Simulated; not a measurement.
# P2Sb2O8, PBE: a self-consistent calculation at fixed positions

Program: an electronic-structure code (development build), plane waves with its own PAW datasets. The cell is a known structure type with other elements put in, at an estimated volume. It was generated, and needn't be a real material.

## Input

Lengths are in Å, energies in eV and positions fractional. Keys for the starting density, mixing and convergence are left out.

```yaml
crystal:
  lattice:
    - [2.721349, 4.040409, 0.0]
    - [2.721349, -4.040409, 0.0]
    - [0.0, 0.0, -7.133515]
  atoms:
    - { symbol: P, position: [0.358, 0.642, 0.75] }
    - { symbol: P, position: [0.642, 0.358, 0.25] }
    - { symbol: Sb, position: [0.0, 0.0, 0.0] }
    - { symbol: Sb, position: [0.0, 0.0, 0.5] }
    - { symbol: O, position: [0.706, 0.766, 0.75] }
    - { symbol: O, position: [0.294, 0.234, 0.25] }
    - { symbol: O, position: [0.766, 0.706, 0.25] }
    - { symbol: O, position: [0.234, 0.294, 0.75] }
    - { symbol: O, position: [0.246, 0.754, 0.93] }
    - { symbol: O, position: [0.754, 0.246, 0.43] }
    - { symbol: O, position: [0.754, 0.246, 0.07] }
    - { symbol: O, position: [0.246, 0.754, 0.57] }
kpoints:
  mp_grid: { grid: [4, 4, 3], shift: [0.0, 0.0, 0.5] }
magnetization:
  spin_polarized: false
scf:
  occupations: { method: fermi_dirac, width: 0.1187 }
  lower_state_search: "off"
hamiltonian:
  pseudopotentials: { kind: paw }
  xc: pbe
basis:
  ecutwfc: 420
```

## Result

- Free energy: -19019.8402 eV per cell, -1584.9867 eV per atom (its zero depends on the PAW datasets)
- Energy extrapolated to zero smearing: -19019.8399 eV per cell
- Valence electrons: 88
- k-points at the start of the run: 14
- Spin: not polarised

Electrons near each atom are the smooth valence density's integral over a sphere (radii in Å: P 1.39, Sb 1.40, O 0.95). The spheres may overlap, only waves up to 11 Å⁻¹ are summed, and the values aren't ionic charges.

| Atom | Electrons |
|---|---|
| P 1 | 9.10 |
| P 2 | 9.10 |
| Sb 3 | 13.10 |
| Sb 4 | 13.10 |
| O 5 | 5.88 |
| O 6 | 5.88 |
| O 7 | 5.88 |
| O 8 | 5.88 |
| O 9 | 5.91 |
| O 10 | 5.91 |
| O 11 | 5.91 |
| O 12 | 5.91 |

Long-wave Fourier components of the smooth valence density, as the integral over the cell of the density times exp(-iG·r), in electrons:

| h k l | d, Å | Re | Im |
|---|---|---|---|
| 0 1 0 | 4.514 | 17.6 | 0.00 |
| 1 0 0 | 4.514 | 17.6 | 0.00 |
| 1 -1 0 | 4.040 | 18.5 | 0.00 |
| 0 1 1 | 3.815 | -12.5 | 0.00 |
| 0 1 -1 | 3.815 | 12.5 | 0.00 |
| 1 0 1 | 3.815 | 12.5 | 0.00 |
| 1 0 -1 | 3.815 | -12.5 | 0.00 |
| 0 0 2 | 3.567 | 8.55 | 0.00 |
| 1 -1 1 | 3.516 | -10.6 | 0.00 |
| 1 -1 -1 | 3.516 | 10.6 | 0.00 |
| 0 1 2 | 2.799 | 20.1 | 0.00 |
| 0 1 -2 | 2.799 | 20.1 | 0.00 |
| 1 0 2 | 2.799 | 20.1 | 0.00 |
| 1 0 -2 | 2.799 | 20.1 | 0.00 |

This state isn't known to be the ground state.
